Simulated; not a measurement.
# KTmS2, PBE: a self-consistent calculation at fixed positions

Program: an electronic-structure code (development build), plane waves with its own PAW datasets. The cell matches entry 2020015 of the Crystallography Open Database, at 0.990 times its volume per atom.

## Input

Lengths are in Å, energies in eV and positions fractional. Keys for the starting density, mixing and convergence are left out.

```yaml
crystal:
  lattice:
    - [1.981668, 3.432347, 0.0]
    - [-1.981668, 3.432347, 0.0]
    - [0.0, -2.288231, 7.25696]
  atoms:
    - { symbol: K, position: [0.0, 0.0, 0.0] }
    - { symbol: Tm, position: [0.5, 0.5, 0.5] }
    - { symbol: S, position: [0.23376, 0.23376, 0.70128] }
    - { symbol: S, position: [0.76624, 0.76624, 0.29872] }
kpoints:
  mp_grid: { grid: [5, 5, 3], shift: [0.0, 0.0, 0.5] }
magnetization:
  spin_polarized: false
scf:
  occupations: { method: fermi_dirac }
  lower_state_search: "off"
hamiltonian:
  pseudopotentials: { kind: paw }
  xc: pbe
basis:
  ecutwfc: 420
```

## Result

- Free energy: -16259.8864 eV per cell, -4064.9716 eV per atom (its zero depends on the PAW datasets)
- Energy extrapolated to zero smearing: -16259.6818 eV per cell
- Valence electrons: 44
- k-points at the start of the run: 24
- Spin: not polarised

Electrons near each atom are the smooth valence density's integral over a sphere (radii in Å: K 1.40, Tm 1.40, S 1.32). The spheres may overlap, only waves up to 11 Å⁻¹ are summed, and the values aren't ionic charges.

| Atom | Electrons |
|---|---|
| K 1 | 7.90 |
| Tm 2 | 20.85 |
| S 3 | 5.37 |
| S 4 | 5.37 |

Long-wave Fourier components of the smooth valence density, as its integral over the cell times exp(-iG·r), in electrons:

| h k l | d, Å | Re | Im |
|---|---|---|---|
| 0 0 1 | 7.257 | -16.5 | 0.00 |
| 0 0 2 | 3.628 | 17.3 | 0.00 |
| 1 0 0 | 3.390 | -10.5 | 0.00 |
| 1 1 -1 | 3.390 | -10.5 | 0.00 |
| 0 1 0 | 3.390 | -10.5 | 0.00 |
| 0 1 -1 | 3.273 | 15.9 | 0.00 |
| 1 0 -1 | 3.273 | 15.9 | 0.00 |
| 1 1 0 | 3.273 | 15.9 | 0.00 |
| 0 1 1 | 2.903 | 25.0 | 0.00 |
| 1 0 1 | 2.903 | 25.0 | 0.00 |
| 1 1 -2 | 2.903 | 25.0 | 0.00 |
| 0 1 -2 | 2.696 | -8.05 | 0.00 |
| 1 0 -2 | 2.696 | -8.05 | 0.00 |
| 1 1 1 | 2.696 | -8.05 | 0.00 |

This state isn't known to be the ground state.
